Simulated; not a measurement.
# Cm2Si4, a composed functional: a self-consistent calculation at fixed positions

Program: an electronic-structure code (development build), plane waves with its own PAW datasets. The cell is strained, with displaced atoms. It was generated, and needn't be a real material.

## Input

Lengths are in Å, energies in eV and positions fractional. Keys for the starting density, mixing and convergence are left out.

```yaml
crystal:
  lattice:
    - [-0.090785, 3.965895, -0.04792]
    - [4.010832, -0.090785, -0.044004]
    - [2.036195, 2.020505, -6.837942]
  atoms:
    - { symbol: Cm, position: [0.998178, 0.00181, 0.003516] }
    - { symbol: Cm, position: [0.757702, 0.252968, 0.4989] }
    - { symbol: Si, position: [0.426473, 0.42524, 0.161456] }
    - { symbol: Si, position: [0.157371, 0.659894, 0.67117] }
    - { symbol: Si, position: [0.333462, 0.838397, 0.333614] }
    - { symbol: Si, position: [0.604002, 0.596813, 0.825189] }
kpoints:
  mp_grid: { grid: [5, 5, 3], shift: [0.5, 0.0, 0.5] }
magnetization:
  spin_polarized: false
scf:
  occupations: { method: fermi_dirac }
  lower_state_search: "off"
hamiltonian:
  pseudopotentials: { kind: paw }
  xc: { exchange: { pbe: 0.51, b88: 0.49 }, correlation: lyp }
basis:
  ecutwfc: 420
```

## Result

- Free energy: -34946.1384 eV per cell, -5824.3564 eV per atom (its zero depends on the PAW datasets)
- Energy extrapolated to zero smearing: -34945.5917 eV per cell
- Valence electrons: 52
- k-points at the start of the run: 38
- Spin: not polarised

Electrons near each atom are the smooth valence density's integral over a sphere (radii in Å: Cm 1.40, Si 1.40). The spheres may overlap, only waves up to 11 Å⁻¹ are summed, and the values aren't ionic charges.

| Atom | Electrons |
|---|---|
| Cm 1 | 15.60 |
| Cm 2 | 15.60 |
| Si 3 | 3.79 |
| Si 4 | 3.89 |
| Si 5 | 3.79 |
| Si 6 | 3.89 |

Long-wave Fourier components of the smooth valence density, as its integral over the cell times exp(-iG·r), in electrons:

| h k l | d, Å | Re | Im |
|---|---|---|---|
| 0 0 1 | 6.789 | 0.02 | -0.28 |
| 0 1 1 | 3.867 | 8.81 | 8.36 |
| 1 0 1 | 3.829 | 8.09 | -8.58 |
| 0 1 0 | 3.819 | 8.48 | -8.65 |
| 1 0 0 | 3.778 | 9.41 | 9.15 |
| 0 0 2 | 3.395 | 18.5 | -0.42 |
| 0 1 2 | 3.035 | 9.65 | -10.2 |
| 1 0 2 | 3.019 | 9.92 | 9.30 |
| 0 1 -1 | 2.966 | 9.74 | 9.66 |
| 1 0 -1 | 2.945 | 8.94 | -9.14 |
| 1 -1 0 | 2.884 | 0.00 | 0.38 |
| 1 1 1 | 2.755 | 0.00 | 0.07 |
| 1 -1 1 | 2.656 | 18.2 | -0.17 |
| 1 -1 -1 | 2.653 | 18.1 | 0.05 |

This state isn't known to be the ground state.
